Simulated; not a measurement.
# Se4Cu6K2, PBE: a self-consistent calculation at fixed positions

Program: an electronic-structure code (development build), plane waves with its own PAW datasets. The cell matches entry 4002828 of the Crystallography Open Database, at 1.047 times its volume per atom.

## Input

Lengths are in Å, energies in eV and positions fractional. Keys for the starting density, mixing and convergence are left out.

```yaml
crystal:
  lattice:
    - [0.0, 4.136998, 0.0]
    - [7.827316, -2.068499, 0.0]
    - [3.292448, 0.0, -7.779165]
  atoms:
    - { symbol: Se, position: [0.19894, 0.39788, 0.31059] }
    - { symbol: Se, position: [0.80106, 0.60212, 0.68941] }
    - { symbol: Se, position: [0.52087, 0.04174, 0.76281] }
    - { symbol: Se, position: [0.47913, 0.95826, 0.23719] }
    - { symbol: Cu, position: [0.06264, 0.12528, 0.59342] }
    - { symbol: Cu, position: [0.93736, 0.87472, 0.40658] }
    - { symbol: Cu, position: [0.30921, 0.61842, 0.4488] }
    - { symbol: Cu, position: [0.69079, 0.38158, 0.5512] }
    - { symbol: Cu, position: [0.41036, 0.82072, 0.6273] }
    - { symbol: Cu, position: [0.58964, 0.17928, 0.3727] }
    - { symbol: K, position: [0.13487, 0.26974, 0.955] }
    - { symbol: K, position: [0.86513, 0.73026, 0.045] }
kpoints:
  mp_grid: { grid: [5, 3, 3], shift: [0.5, 0.5, 0.0] }
magnetization:
  spin_polarized: false
scf:
  occupations: { method: fermi_dirac }
  lower_state_search: "off"
hamiltonian:
  pseudopotentials: { kind: paw }
  xc: pbe
basis:
  ecutwfc: 420
```

## Result

- Free energy: -64707.9581 eV per cell, -5392.3298 eV per atom (its zero depends on the PAW datasets)
- Energy extrapolated to zero smearing: -64707.9549 eV per cell
- Valence electrons: 196
- k-points at the start of the run: 23
- Spin: not polarised

Electrons near each atom are the smooth valence density's integral over a sphere (radii in Å: Se 1.40, Cu 1.40, K 1.40). The spheres may overlap, only waves up to 11 Å⁻¹ are summed, and the values aren't ionic charges.

| Atom | Electrons |
|---|---|
| Se 1 | 15.08 |
| Se 2 | 15.08 |
| Se 3 | 15.16 |
| Se 4 | 15.16 |
| Cu 5 | 18.55 |
| Cu 6 | 18.55 |
| Cu 7 | 18.50 |
| Cu 8 | 18.50 |
| Cu 9 | 18.54 |
| Cu 10 | 18.54 |
| K 11 | 7.81 |
| K 12 | 7.81 |

Long-wave Fourier components of the smooth valence density, as its integral over the cell times exp(-iG·r), in electrons:

| h k l | d, Å | Re | Im |
|---|---|---|---|
| 0 0 1 | 7.779 | -83.4 | 0.00 |
| 0 1 0 | 7.208 | 17.4 | 0.00 |
| 0 1 1 | 6.762 | -3.47 | 0.00 |
| 0 1 -1 | 4.487 | 7.74 | 0.00 |
| 0 1 2 | 4.169 | -8.34 | 0.00 |
| 1 0 0 | 3.977 | -18.2 | 0.00 |
| 1 -1 0 | 3.977 | -18.2 | 0.00 |
| 0 2 1 | 3.901 | 23.2 | 0.00 |
| 0 0 2 | 3.890 | 4.31 | 0.00 |
| 1 0 1 | 3.706 | -4.93 | 0.00 |
| 1 -1 -1 | 3.706 | -4.93 | 0.00 |
| 0 2 0 | 3.604 | -0.64 | 0.00 |
| 1 0 -1 | 3.396 | 19.7 | 0.00 |
| 1 -1 1 | 3.396 | 19.7 | 0.00 |

This state isn't known to be the ground state.
